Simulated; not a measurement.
# Mn2Sb2, r2SCAN: a self-consistent calculation at fixed positions

Program: an electronic-structure code (development build), plane waves with its own PAW datasets. The cell is a known structure type with other elements put in, at an estimated volume. It was generated, and needn't be a real material.

## Input

Lengths are in Å, energies in eV and positions fractional. Keys for the starting density, mixing and convergence are left out.

```yaml
crystal:
  lattice:
    - [5.6091368, 2.8045684, 2.8045684]
    - [2.8045684, 5.6091368, 2.8045684]
    - [2.8045684, 2.8045684, 5.6091368]
  atoms:
    - { symbol: Mn, position: [0.0, 0.0, 0.0], spin: 4.5 }
    - { symbol: Mn, position: [0.5, 0.5, 0.5], spin: 4.5 }
    - { symbol: Sb, position: [0.25, 0.25, 0.25] }
    - { symbol: Sb, position: [0.75, 0.75, 0.75] }
kpoints:
  mp_grid: { grid: [5, 5, 5], shift: [0.0, 0.0, 0.0] }
magnetization:
  spin_polarized: true
scf:
  occupations: { method: fermi_dirac }
hamiltonian:
  pseudopotentials: { kind: paw }
  xc: r2scan
basis:
  ecutwfc: 500
```

## Result

- Free energy: -20806.8669 eV per cell, -5201.7167 eV per atom (its zero depends on the PAW datasets)
- Energy extrapolated to zero smearing: -20806.8448 eV per cell
- Valence electrons: 60
- k-points at the start of the run: 19
- Spin: collinear
- Total spin moment of the cell: about 8.0 μB

Electrons near each atom are the smooth valence density's integral over a sphere (radii in Å: Mn 1.40, Sb 1.40). The spheres may overlap, only waves up to 11 Å⁻¹ are summed, and the values aren't ionic charges. The spin moments are the program's own, from other spheres that don't overlap.

| Atom | Electrons | Spin moment, μB |
|---|---|---|
| Mn 1 | 14.05 | 4.11 |
| Mn 2 | 14.05 | 4.11 |
| Sb 3 | 13.24 | -0.18 |
| Sb 4 | 13.24 | -0.18 |

Long-wave Fourier components of the smooth valence density, as its integral over the cell times exp(-iG·r), in electrons:

| h k l | d, Å | Re | Im |
|---|---|---|---|
| 0 1 1 | 3.238 | 2.64 | 0.00 |
| 1 0 1 | 3.238 | 2.64 | 0.00 |
| 1 1 0 | 3.238 | 2.64 | 0.00 |
| 2 2 2 | 3.238 | 2.64 | 0.00 |
| 2 1 1 | 2.805 | 36.5 | 0.00 |
| 1 1 2 | 2.805 | 36.5 | 0.00 |
| 1 2 1 | 2.805 | 36.5 | 0.00 |
| 0 1 -1 | 1.983 | 26.5 | 0.00 |
| 1 0 -1 | 1.983 | 26.5 | 0.00 |
| 1 -1 0 | 1.983 | 26.5 | 0.00 |
| 3 2 3 | 1.983 | 26.5 | 0.00 |
| 3 3 2 | 1.983 | 26.5 | 0.00 |
| 2 3 3 | 1.983 | 26.5 | 0.00 |
| 2 0 0 | 1.691 | 3.18 | 0.00 |

This state isn't known to be the ground state.
